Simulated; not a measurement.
# ZnP2Ba4, r2SCAN: a self-consistent calculation at fixed positions

Program: an electronic-structure code (development build), plane waves with its own PAW datasets. The cell is a known structure type with other elements put in, at an estimated volume. It was generated, and needn't be a real material.

## Input

Lengths are in Å, energies in eV and positions fractional. Keys for the starting density, mixing and convergence are left out.

```yaml
crystal:
  lattice:
    - [5.684551, 0.0, 0.0]
    - [-2.842275, 4.922967, 0.0]
    - [0.0, -3.281975, 8.731897]
  atoms:
    - { symbol: Zn, position: [0.0, 0.0, 0.0] }
    - { symbol: P, position: [0.0845, 0.169, 0.2535] }
    - { symbol: P, position: [0.9155, 0.831, 0.7465] }
    - { symbol: Ba, position: [0.3894, 0.7788, 0.1682] }
    - { symbol: Ba, position: [0.6106, 0.2212, 0.8318] }
    - { symbol: Ba, position: [0.2086, 0.4172, 0.6258] }
    - { symbol: Ba, position: [0.7914, 0.5828, 0.3742] }
kpoints:
  mp_grid: { grid: [4, 4, 2], shift: [0.0, 0.5, 0.0] }
magnetization:
  spin_polarized: false
scf:
  occupations: { method: gaussian, width: 0.0757 }
  lower_state_search: "off"
hamiltonian:
  pseudopotentials: { kind: paw }
  xc: r2scan
basis:
  ecutwfc: 500
```

## Result

- Free energy: -28706.5003 eV per cell, -4100.9286 eV per atom (its zero depends on the PAW datasets)
- Energy extrapolated to zero smearing: -28706.4831 eV per cell
- Valence electrons: 62
- k-points at the start of the run: 12
- Spin: not polarised

Electrons near each atom are the smooth valence density's integral over a sphere (radii in Å: Zn 1.40, P 1.39, Ba 1.40). The spheres may overlap, only waves up to 11 Å⁻¹ are summed, and the values aren't ionic charges.

| Atom | Electrons |
|---|---|
| Zn 1 | 11.50 |
| P 2 | 4.50 |
| P 3 | 4.50 |
| Ba 4 | 7.38 |
| Ba 5 | 7.38 |
| Ba 6 | 7.38 |
| Ba 7 | 7.38 |

Long-wave Fourier components of the smooth valence density, as its integral over the cell times exp(-iG·r), in electrons:

| h k l | d, Å | Re | Im |
|---|---|---|---|
| 0 0 1 | 8.732 | 7.55 | 0.00 |
| 0 1 -1 | 4.838 | 9.96 | 0.00 |
| 1 0 0 | 4.838 | 9.94 | 0.00 |
| 1 -1 0 | 4.838 | 9.94 | 0.00 |
| 0 1 0 | 4.608 | 5.41 | 0.00 |
| 1 0 -1 | 4.608 | 5.40 | 0.00 |
| 1 -1 1 | 4.608 | 5.40 | 0.00 |
| 0 0 2 | 4.366 | -2.40 | 0.00 |
| 1 0 1 | 3.935 | 2.23 | 0.00 |
| 1 -1 -1 | 3.935 | 2.23 | 0.00 |
| 0 1 -2 | 3.935 | 2.25 | 0.00 |
| 0 1 1 | 3.588 | 21.6 | 0.00 |
| 1 0 -2 | 3.588 | 21.6 | 0.00 |
| 1 -1 2 | 3.588 | 21.6 | 0.00 |

This state isn't known to be the ground state.
